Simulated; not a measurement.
# W4Hf2, r2SCAN: a self-consistent calculation at fixed positions

Program: an electronic-structure code (development build), plane waves with its own PAW datasets. The cell is a known structure type with other elements put in, then strained and with its atoms displaced. It was generated, and needn't be a real material.

## Input

Lengths are in Å, energies in eV and positions fractional. Keys for the starting density, mixing and convergence are left out.

```yaml
crystal:
  lattice:
    - [-0.01711, 3.821417, 3.821422]
    - [3.819522, 0.01379, 3.790522]
    - [3.818023, 3.789018, 0.015289]
  atoms:
    - { symbol: W, position: [0.635513, 0.613359, 0.648431] }
    - { symbol: W, position: [0.14459, 0.619483, 0.603903] }
    - { symbol: W, position: [0.637828, 0.583829, 0.11788] }
    - { symbol: W, position: [0.662313, 0.129602, 0.624973] }
    - { symbol: Hf, position: [0.999527, 0.999136, 0.996516] }
    - { symbol: Hf, position: [0.253774, 0.229115, 0.264558] }
kpoints:
  mp_grid: { grid: [4, 4, 4], shift: [0.0, 0.5, 0.5] }
magnetization:
  spin_polarized: false
scf:
  occupations: { method: fermi_dirac }
  lower_state_search: "off"
hamiltonian:
  pseudopotentials: { kind: paw }
  xc: r2scan
basis:
  ecutwfc: 500
```

## Result

- Free energy: -73055.3613 eV per cell, -12175.8935 eV per atom (its zero depends on the PAW datasets)
- Energy extrapolated to zero smearing: -73055.3153 eV per cell
- Valence electrons: 108
- k-points at the start of the run: 32
- Spin: not polarised

Electrons near each atom are the smooth valence density's integral over a sphere (radii in Å: W 1.40, Hf 1.40). The spheres may overlap, only waves up to 11 Å⁻¹ are summed, and the values aren't ionic charges.

| Atom | Electrons |
|---|---|
| W 1 | 12.75 |
| W 2 | 12.64 |
| W 3 | 12.75 |
| W 4 | 12.70 |
| Hf 5 | 23.91 |
| Hf 6 | 23.90 |

Long-wave Fourier components of the smooth valence density, as its integral over the cell times exp(-iG·r), in electrons:

| h k l | d, Å | Re | Im |
|---|---|---|---|
| 1 0 0 | 4.428 | 8.24 | -4.93 |
| 1 1 1 | 4.402 | 7.76 | 6.64 |
| 0 1 0 | 4.380 | 6.88 | -9.51 |
| 0 0 1 | 4.378 | 5.32 | -5.85 |
| 0 1 1 | 3.827 | -1.67 | -0.53 |
| 1 1 0 | 3.798 | 5.10 | -2.20 |
| 1 0 1 | 3.798 | -3.78 | 3.24 |
| 1 -1 0 | 2.703 | 31.9 | -3.28 |
| 2 1 1 | 2.702 | 31.5 | 0.13 |
| 1 0 -1 | 2.701 | 32.2 | 2.25 |
| 1 2 1 | 2.691 | 31.4 | 8.71 |
| 1 1 2 | 2.689 | 32.2 | -0.76 |
| 0 1 -1 | 2.670 | 31.5 | 2.93 |
| 1 -1 -1 | 2.313 | 24.8 | 17.3 |

This state isn't known to be the ground state.
